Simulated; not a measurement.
# Cl6H2Pt, r2SCAN0: a self-consistent calculation at fixed positions

Program: an electronic-structure code (development build), plane waves with its own PAW datasets. The cell is a known structure type with other elements put in, at an estimated volume. It was generated, and needn't be a real material.

## Input

Lengths are in Å, energies in eV and positions fractional. Keys for the starting density, mixing and convergence are left out.

```yaml
crystal:
  lattice:
    - [4.123688, 0.0, 0.0]
    - [-0.499648, 6.463973, 0.0]
    - [-1.101326, -1.991245, 7.427903]
  atoms:
    - { symbol: Cl, position: [0.4047, 0.0107, 0.2812] }
    - { symbol: Cl, position: [0.5953, 0.9893, 0.7188] }
    - { symbol: Cl, position: [0.2453, 0.306, 0.0546] }
    - { symbol: Cl, position: [0.7547, 0.694, 0.9454] }
    - { symbol: H, position: [0.1853, 0.2605, 0.2818] }
    - { symbol: H, position: [0.8147, 0.7395, 0.7182] }
    - { symbol: Pt, position: [0.5, 0.5, 0.5] }
    - { symbol: Cl, position: [0.1953, 0.3581, 0.6589] }
    - { symbol: Cl, position: [0.8047, 0.6419, 0.3411] }
kpoints:
  mp_grid: { grid: [3, 2, 2], shift: [0, 0, 0] }
magnetization:
  spin_polarized: false
scf:
  occupations: { method: fermi_dirac }
hamiltonian:
  pseudopotentials: { kind: paw }
  xc: r2scan0
basis:
  ecutwfc: 500
```

## Result

The hybrid ran on the mesh above. Its free energy and density were then corrected to a 5×3×3 mesh, by adding the change that an r2SCAN run showed between the two meshes.

- Free energy: -19060.1800 eV per cell, -2117.7978 eV per atom (its zero depends on the PAW datasets)
- Valence electrons: 62
- k-points at the start of the run: 8
- Spin: not polarised

Electrons near each atom are the smooth valence density's integral over a sphere (radii in Å: Cl 1.28, H 0.66, Pt 1.40). The spheres may overlap, only waves up to 11 Å⁻¹ are summed, and the values aren't ionic charges.

| Atom | Electrons |
|---|---|
| Cl 1 | 5.96 |
| Cl 2 | 5.96 |
| Cl 3 | 5.97 |
| Cl 4 | 5.97 |
| H 5 | 0.42 |
| H 6 | 0.42 |
| Pt 7 | 16.91 |
| Cl 8 | 6.26 |
| Cl 9 | 6.26 |

Long-wave Fourier components of the smooth valence density, as the integral over the cell of the density times exp(-iG·r), in electrons:

| h k l | d, Å | Re | Im |
|---|---|---|---|
| 0 0 1 | 7.428 | -14.0 | 0.00 |
| 0 1 0 | 6.244 | -15.4 | 0.00 |
| 0 1 -1 | 5.537 | 11.6 | 0.00 |
| 0 1 1 | 4.266 | 13.2 | 0.00 |
| 1 0 0 | 4.054 | -17.1 | 0.00 |
| 1 0 -1 | 3.837 | 14.8 | 0.00 |
| 0 0 2 | 3.714 | 6.79 | 0.00 |
| 0 1 -2 | 3.632 | -9.61 | 0.00 |
| 1 -1 0 | 3.597 | 19.1 | 0.00 |
| 1 0 1 | 3.333 | 9.95 | 0.00 |
| 1 1 -1 | 3.304 | -7.54 | 0.00 |
| 1 -1 1 | 3.240 | -14.8 | 0.00 |
| 1 -1 -1 | 3.235 | 2.50 | 0.00 |
| 1 1 0 | 3.233 | -10.2 | 0.00 |

This state isn't known to be the ground state.
